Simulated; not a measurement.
# Bi8Te7S4, r2SCAN: a self-consistent calculation at fixed positions

Program: an electronic-structure code (development build), plane waves with its own PAW datasets. The cell is a crystal's, with a point defect. It was generated, and needn't be a real material.

## Input

Lengths are in Å, energies in eV and positions fractional. Keys for the starting density, mixing and convergence are left out.

```yaml
crystal:
  lattice:
    - [6.616734, 3.53969, -0.000973]
    - [-4.526086, 7.278445, -0.155808]
    - [2.295407, 1.021684, 10.017083]
  atoms:
    - { symbol: Bi, position: [0.371671, 0.24342, 0.310533] }
    - { symbol: Bi, position: [0.442591, 0.751654, 0.310131] }
    - { symbol: Bi, position: [0.863356, 0.050223, 0.364902] }
    - { symbol: Bi, position: [0.915293, 0.523022, 0.365666] }
    - { symbol: Bi, position: [0.091375, 0.022254, 0.648262] }
    - { symbol: Bi, position: [0.142981, 0.501989, 0.664147] }
    - { symbol: Bi, position: [0.62936, 0.279682, 0.685547] }
    - { symbol: Bi, position: [0.64148, 0.751269, 0.661858] }
    - { symbol: Te, position: [0.277975, 0.008617, 0.136473] }
    - { symbol: Te, position: [0.758802, 0.275425, 0.176742] }
    - { symbol: Te, position: [0.813216, 0.741406, 0.154994] }
    - { symbol: Te, position: [0.190984, 0.262096, 0.868469] }
    - { symbol: Te, position: [0.200872, 0.726339, 0.852743] }
    - { symbol: Te, position: [0.732604, 0.977525, 0.845786] }
    - { symbol: Te, position: [0.725693, 0.490593, 0.861656] }
    - { symbol: S, position: [0.946223, 0.247704, 0.525639] }
    - { symbol: S, position: [0.040694, 0.726137, 0.489462] }
    - { symbol: S, position: [0.522402, 0.960839, 0.515696] }
    - { symbol: S, position: [0.50034, 0.508562, 0.49344] }
kpoints:
  mp_grid: { grid: [3, 2, 2], shift: [0.0, 0.0, 0.0] }
magnetization:
  spin_polarized: false
scf:
  occupations: { method: methfessel_paxton, width: 0.0105 }
  lower_state_search: "off"
hamiltonian:
  pseudopotentials: { kind: paw }
  xc: r2scan
basis:
  ecutwfc: 500
```

## Result

- Free energy: -151876.2907 eV per cell, -7993.4890 eV per atom (its zero depends on the PAW datasets)
- Energy extrapolated to zero smearing: -151876.2907 eV per cell
- Valence electrons: 256
- k-points at the start of the run: 8
- Spin: not polarised

Electrons near each atom are the smooth valence density's integral over a sphere (radii in Å: Bi 1.40, Te 1.40, S 1.32). The spheres may overlap, only waves up to 11 Å⁻¹ are summed, and the values aren't ionic charges.

| Atom | Electrons |
|---|---|
| Bi 1 | 12.76 |
| Bi 2 | 12.62 |
| Bi 3 | 12.74 |
| Bi 4 | 12.75 |
| Bi 5 | 12.63 |
| Bi 6 | 12.72 |
| Bi 7 | 12.76 |
| Bi 8 | 12.68 |
| Te 9 | 14.04 |
| Te 10 | 14.06 |
| Te 11 | 14.05 |
| Te 12 | 13.99 |
| Te 13 | 14.05 |
| Te 14 | 14.08 |
| Te 15 | 14.11 |
| S 16 | 5.47 |
| S 17 | 5.38 |
| S 18 | 5.24 |
| S 19 | 5.21 |

Long-wave Fourier components of the smooth valence density, as its integral over the cell times exp(-iG·r), in electrons:

| h k l | d, Å | Re | Im |
|---|---|---|---|
| 0 0 1 | 10.012 | -16.4 | 11.6 |
| 0 1 0 | 8.549 | 4.90 | -1.76 |
| 1 0 0 | 7.269 | 9.57 | 20.7 |
| 1 0 1 | 6.696 | 5.42 | 4.58 |
| 0 1 -1 | 6.621 | 7.39 | 11.9 |
| 0 1 1 | 6.388 | 3.68 | -12.3 |
| 1 -1 0 | 5.693 | -0.55 | -6.61 |
| 1 -1 1 | 5.473 | -16.1 | -12.7 |
| 1 1 0 | 5.395 | -5.01 | -10.8 |
| 1 0 -1 | 5.308 | -8.37 | -7.52 |
| 1 1 1 | 5.091 | -17.9 | 1.73 |
| 0 0 2 | 5.006 | -49.6 | 12.7 |
| 1 0 2 | 4.681 | 13.4 | -5.17 |
| 1 -1 -1 | 4.551 | 16.8 | -21.6 |

This state isn't known to be the ground state.
